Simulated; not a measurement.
# Pd2Eu, a composed functional: a self-consistent calculation at fixed positions

Program: an electronic-structure code (development build), plane waves with its own PAW datasets. The cell is a crystal's, with a point defect. It was generated, and needn't be a real material.

## Input

Lengths are in Å, energies in eV and positions fractional. Keys for the starting density, mixing and convergence are left out.

```yaml
crystal:
  lattice:
    - [4.290801, 0.104735, -0.014661]
    - [0.104735, 4.466115, 0.160618]
    - [-0.014661, 0.160618, 4.394543]
  atoms:
    - { symbol: Pd, position: [0.01965, 0.494245, 0.516515] }
    - { symbol: Pd, position: [0.482772, 0.478506, 0.011046] }
    - { symbol: Eu, position: [0.990874, 0.013756, 0.976271] }
kpoints:
  mp_grid: { grid: [4, 4, 4], shift: [0.5, 0.5, 0.0] }
magnetization:
  spin_polarized: false
scf:
  occupations: { method: fermi_dirac }
  lower_state_search: "off"
hamiltonian:
  pseudopotentials: { kind: paw }
  xc:
    exchange: { pbe: { weight: 1.0, kappa: 0.691, mu: 0.2127 } }
    correlation: pbe
basis:
  ecutwfc: 420
```

## Result

- Free energy: -22680.3178 eV per cell, -7560.1059 eV per atom (its zero depends on the PAW datasets)
- Energy extrapolated to zero smearing: -22679.8476 eV per cell
- Valence electrons: 53
- k-points at the start of the run: 32
- Spin: not polarised

Electrons near each atom are the smooth valence density's integral over a sphere (radii in Å: Pd 1.40, Eu 1.40). The spheres may overlap, only waves up to 11 Å⁻¹ are summed, and the values aren't ionic charges.

| Atom | Electrons |
|---|---|
| Pd 1 | 17.08 |
| Pd 2 | 17.09 |
| Eu 3 | 14.67 |

Long-wave Fourier components of the smooth valence density, as its integral over the cell times exp(-iG·r), in electrons:

| h k l | d, Å | Re | Im |
|---|---|---|---|
| 0 1 0 | 4.453 | -16.7 | -3.62 |
| 0 0 1 | 4.386 | 12.3 | 2.38 |
| 1 0 0 | 4.287 | 12.2 | -2.63 |
| 0 1 1 | 3.245 | 10.2 | -1.04 |
| 1 1 0 | 3.166 | 9.70 | 3.67 |
| 1 0 -1 | 3.080 | -13.7 | -2.80 |
| 1 0 1 | 3.051 | -13.6 | 4.22 |
| 0 1 -1 | 3.017 | 9.47 | -2.99 |
| 1 -1 0 | 3.017 | 9.65 | 2.93 |
| 1 1 1 | 2.623 | 28.7 | 0.88 |
| 1 -1 -1 | 2.553 | 28.3 | -0.20 |
| 1 1 -1 | 2.514 | 27.3 | 1.81 |
| 1 -1 1 | 2.423 | 26.0 | -1.17 |
| 0 2 0 | 2.227 | 23.5 | 1.74 |

This state isn't known to be the ground state.
